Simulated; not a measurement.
# Hg6S4Cl4, a composed functional: a self-consistent calculation at fixed positions

Program: an electronic-structure code (development build), plane waves with its own PAW datasets. The cell is strained, with displaced atoms. It was generated, and needn't be a real material.

## Input

Lengths are in Å, energies in eV and positions fractional. Keys for the starting density, mixing and convergence are left out.

```yaml
crystal:
  lattice:
    - [-4.414731, 4.552441, 4.612815]
    - [4.334264, -4.547554, 4.527461]
    - [4.436547, 4.56937, -4.607927]
  atoms:
    - { symbol: Hg, position: [0.262521, 0.545375, 0.324253] }
    - { symbol: Hg, position: [0.762358, 0.972223, 0.202846] }
    - { symbol: Hg, position: [0.258046, 0.222938, 0.525883] }
    - { symbol: Hg, position: [0.187104, 0.775011, 0.980382] }
    - { symbol: Hg, position: [0.571373, 0.301417, 0.254933] }
    - { symbol: Hg, position: [0.921741, 0.169782, 0.739286] }
    - { symbol: S, position: [0.54203, 0.533462, 0.553204] }
    - { symbol: S, position: [0.527732, 0.994543, 0.979873] }
    - { symbol: S, position: [0.958889, 0.482276, 0.012988] }
    - { symbol: S, position: [0.989926, 0.956669, 0.4852] }
    - { symbol: Cl, position: [0.007107, 0.997538, 0.021733] }
    - { symbol: Cl, position: [0.491738, 0.001222, 0.467565] }
    - { symbol: Cl, position: [0.456186, 0.530241, 0.996053] }
    - { symbol: Cl, position: [0.018044, 0.475353, 0.499477] }
kpoints:
  mp_grid: { grid: [3, 3, 3], shift: [0.0, 0.0, 0.0] }
magnetization:
  spin_polarized: false
scf:
  occupations: { method: fermi_dirac, width: 0.1427 }
  lower_state_search: "off"
hamiltonian:
  pseudopotentials: { kind: paw }
  xc:
    exchange: { pbe: { weight: 1.0, kappa: 0.883, mu: 0.1359 } }
    correlation: pbesol
basis:
  ecutwfc: 420
```

## Result

- Free energy: -89955.6526 eV per cell, -6425.4038 eV per atom (its zero depends on the PAW datasets)
- Energy extrapolated to zero smearing: -89955.6504 eV per cell
- Valence electrons: 172
- k-points at the start of the run: 14
- Spin: not polarised

Electrons near each atom are the smooth valence density's integral over a sphere (radii in Å: Hg 1.40, S 1.32, Cl 1.28). The spheres may overlap, only waves up to 11 Å⁻¹ are summed, and the values aren't ionic charges.

| Atom | Electrons |
|---|---|
| Hg 1 | 18.54 |
| Hg 2 | 18.77 |
| Hg 3 | 18.60 |
| Hg 4 | 18.45 |
| Hg 5 | 18.55 |
| Hg 6 | 18.57 |
| S 7 | 5.22 |
| S 8 | 5.44 |
| S 9 | 5.20 |
| S 10 | 5.43 |
| Cl 11 | 6.19 |
| Cl 12 | 6.14 |
| Cl 13 | 6.13 |
| Cl 14 | 6.15 |

Long-wave Fourier components of the smooth valence density, as its integral over the cell times exp(-iG·r), in electrons:

| h k l | d, Å | Re | Im |
|---|---|---|---|
| 1 0 0 | 6.460 | 5.72 | -17.2 |
| 0 1 -1 | 6.452 | 5.52 | 24.1 |
| 1 0 -1 | 6.385 | 2.77 | -16.2 |
| 0 0 1 | 6.337 | -4.07 | -28.2 |
| 1 -1 0 | 6.306 | 0.56 | 24.0 |
| 0 1 0 | 6.272 | 9.08 | -21.9 |
| 1 1 -1 | 4.570 | -16.7 | 4.89 |
| 1 -1 1 | 4.561 | -23.9 | -2.24 |
| 1 -1 -1 | 4.385 | -20.1 | -8.98 |
| 1 1 -2 | 3.728 | -17.2 | -29.4 |
| 2 0 -1 | 3.725 | 22.1 | -29.4 |
| 0 1 -2 | 3.716 | 9.24 | 39.6 |
| 2 -1 0 | 3.707 | -12.0 | 22.6 |
| 1 0 1 | 3.696 | 10.2 | 35.0 |

This state isn't known to be the ground state.
